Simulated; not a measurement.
# Cs2SbAgCl6, a composed functional: a self-consistent calculation at fixed positions

Program: an electronic-structure code (development build), plane waves with its own PAW datasets. The cell is a slab in vacuum. It was generated, and needn't be a real material.

## Input

Lengths are in Å, energies in eV and positions fractional. Keys for the starting density, mixing and convergence are left out.

```yaml
crystal:
  lattice:
    - [7.474303, 0.0, 0.0]
    - [3.82608, -6.238052, 0.0]
    - [0.0, 0.0, 21.68336571]
  atoms:
    - { symbol: Cs, position: [0.518394, 0.580421, 0.5934644] }
    - { symbol: Cs, position: [0.863262, 0.881283, 0.46238943] }
    - { symbol: Sb, position: [0.177667, 0.258553, 0.52296232] }
    - { symbol: Ag, position: [0.547775, 0.545102, 0.39200556] }
    - { symbol: Cl, position: [0.508486, 0.122753, 0.59488109] }
    - { symbol: Cl, position: [0.000817, 0.591895, 0.60799444] }
    - { symbol: Cl, position: [0.868397, 0.38212, 0.46386913] }
    - { symbol: Cl, position: [0.351138, 0.886564, 0.44980678] }
    - { symbol: Cl, position: [0.3893, 0.407338, 0.45535403] }
    - { symbol: Cl, position: [0.980955, 0.105925, 0.59070247] }
kpoints:
  mp_grid: { grid: [3, 3, 1], shift: [0.0, 0.5, 0.0] }
magnetization:
  spin_polarized: false
scf:
  occupations: { method: gaussian, width: 0.0118 }
  lower_state_search: "off"
hamiltonian:
  pseudopotentials: { kind: paw }
  xc: { exchange: b88, correlation: lda }
efield:
  axis: 3
  dipole_correction: true
basis:
  ecutwfc: 420
```

## Result

- Free energy: -32360.4259 eV per cell, -3236.0426 eV per atom (its zero depends on the PAW datasets)
- Energy extrapolated to zero smearing: -32360.4259 eV per cell
- Valence electrons: 94
- k-points at the start of the run: 5
- Spin: not polarised

Electrons near each atom are the smooth valence density's integral over a sphere (radii in Å: Cs 1.40, Sb 1.40, Ag 1.40, Cl 1.28). The spheres may overlap, only waves up to 11 Å⁻¹ are summed, and the values aren't ionic charges.

| Atom | Electrons |
|---|---|
| Cs 1 | 6.70 |
| Cs 2 | 6.70 |
| Sb 3 | 12.85 |
| Ag 4 | 18.01 |
| Cl 5 | 6.22 |
| Cl 6 | 6.16 |
| Cl 7 | 6.35 |
| Cl 8 | 6.26 |
| Cl 9 | 6.30 |
| Cl 10 | 6.19 |

Long-wave Fourier components of the smooth valence density, as its integral over the cell times exp(-iG·r), in electrons:

| h k l | d, Å | Re | Im |
|---|---|---|---|
| 0 0 1 | 21.683 | -82.1 | -0.39 |
| 0 0 2 | 10.842 | 51.6 | 1.54 |
| 0 0 3 | 7.228 | -15.9 | -3.45 |
| 1 1 0 | 6.452 | 5.82 | -13.2 |
| 1 0 0 | 6.371 | -11.1 | -4.00 |
| 0 1 0 | 6.238 | -18.7 | -8.39 |
| 1 1 1 | 6.184 | -8.91 | 0.43 |
| 1 1 -1 | 6.184 | 3.23 | 22.2 |
| 1 0 1 | 6.113 | 10.8 | 16.6 |
| 1 0 -1 | 6.113 | 4.22 | -6.44 |
| 0 1 1 | 5.995 | 20.2 | 17.8 |
| 0 1 -1 | 5.995 | 8.75 | 0.64 |
| 1 1 2 | 5.544 | 4.19 | 10.5 |
| 1 1 -2 | 5.544 | -13.5 | -23.6 |

This state isn't known to be the ground state.
